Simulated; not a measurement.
# TlNd, PBE +U with spin-orbit coupling: a self-consistent calculation at fixed positions

Program: an electronic-structure code (development build), plane waves with its own PAW datasets. The cell is strained, with displaced atoms. It was generated, and needn't be a real material.

## Input

Lengths are in Å, energies in eV and positions fractional. Keys for the starting density, mixing and convergence are left out.

```yaml
crystal:
  lattice:
    - [3.813776, -0.067935, -0.001248]
    - [-0.067935, 3.880509, 0.00922]
    - [-0.001248, 0.00922, 3.83506]
  atoms:
    - { symbol: Tl, position: [0.552475, 0.454988, 0.560761] }
    - { symbol: Nd, position: [0.988102, 0.093834, 0.967792], spin: 3, spin_axis: [0.04856, -0.79166, 0.60902] }
kpoints:
  mp_grid: { grid: [5, 5, 5], shift: [0.0, 0.5, 0.0] }
magnetization:
  noncollinear: true
  spin_orbit: true
scf:
  occupations: { method: fermi_dirac }
hamiltonian:
  pseudopotentials: { kind: paw_fr }
  xc: pbe
  hubbard:
    sites: [{ species: Nd, l: f, u_eff: 2.51 }]
    projectors: all-electron-ortho-atomic
basis:
  ecutwfc: 420
```

## Result

- Free energy: -18817.7339 eV per cell, -9408.8669 eV per atom (its zero depends on the PAW datasets)
- Energy extrapolated to zero smearing: -18817.6987 eV per cell
- Valence electrons: 27
- k-points at the start of the run: 125
- Spin: spinor wavefunctions
- Total spin moment of the cell: about (-0.8, -3.0, -0.2) μB

Electrons near each atom are the smooth valence density's integral over a sphere (radii in Å: Tl 1.40, Nd 1.40). The spheres may overlap, only waves up to 11 Å⁻¹ are summed, and the values aren't ionic charges. The spin moments are the program's own, under a smooth weight round each atom that overlaps its neighbours', so an atom can show some of a neighbour's spin and they needn't add up to the total.

| Atom | Electrons | Spin moment (x, y, z), μB |
|---|---|---|
| Tl 1 | 11.54 | 0.00, -0.01, 0.00 |
| Nd 2 | 11.61 | -0.76, -2.75, -0.18 |

Eigenvalues of the Hubbard occupation matrices (spin and orbital together):

- Nd 2 4f: 0.00 0.00 0.00 0.01 0.01 0.01 0.01 0.02 0.02 0.03 0.15 0.99 0.99 1.00

Long-wave Fourier components of the smooth valence density, as its integral over the cell times exp(-iG·r), in electrons:

| h k l | d, Å | Re | Im |
|---|---|---|---|
| 0 1 0 | 3.879 | -1.33 | -7.24 |
| 0 0 1 | 3.835 | 0.22 | 4.98 |
| 1 0 0 | 3.812 | 0.21 | 3.46 |
| 1 -1 0 | 2.768 | 9.71 | -0.01 |
| 0 1 1 | 2.734 | 11.5 | -2.78 |
| 0 1 -1 | 2.721 | 8.80 | -0.27 |
| 1 0 -1 | 2.704 | 11.6 | -0.39 |
| 1 0 1 | 2.703 | 10.0 | -2.42 |
| 1 1 0 | 2.672 | 10.8 | -3.01 |
| 1 -1 -1 | 2.248 | -0.68 | 2.92 |
| 1 -1 1 | 2.240 | 0.30 | 7.01 |
| 1 1 1 | 2.195 | -0.19 | 0.60 |
| 1 1 -1 | 2.189 | -1.10 | -4.06 |
| 0 2 0 | 1.939 | 4.05 | -0.85 |

This state isn't known to be the ground state. An open f shell has many self-consistent states, and a run often ends in a higher one.
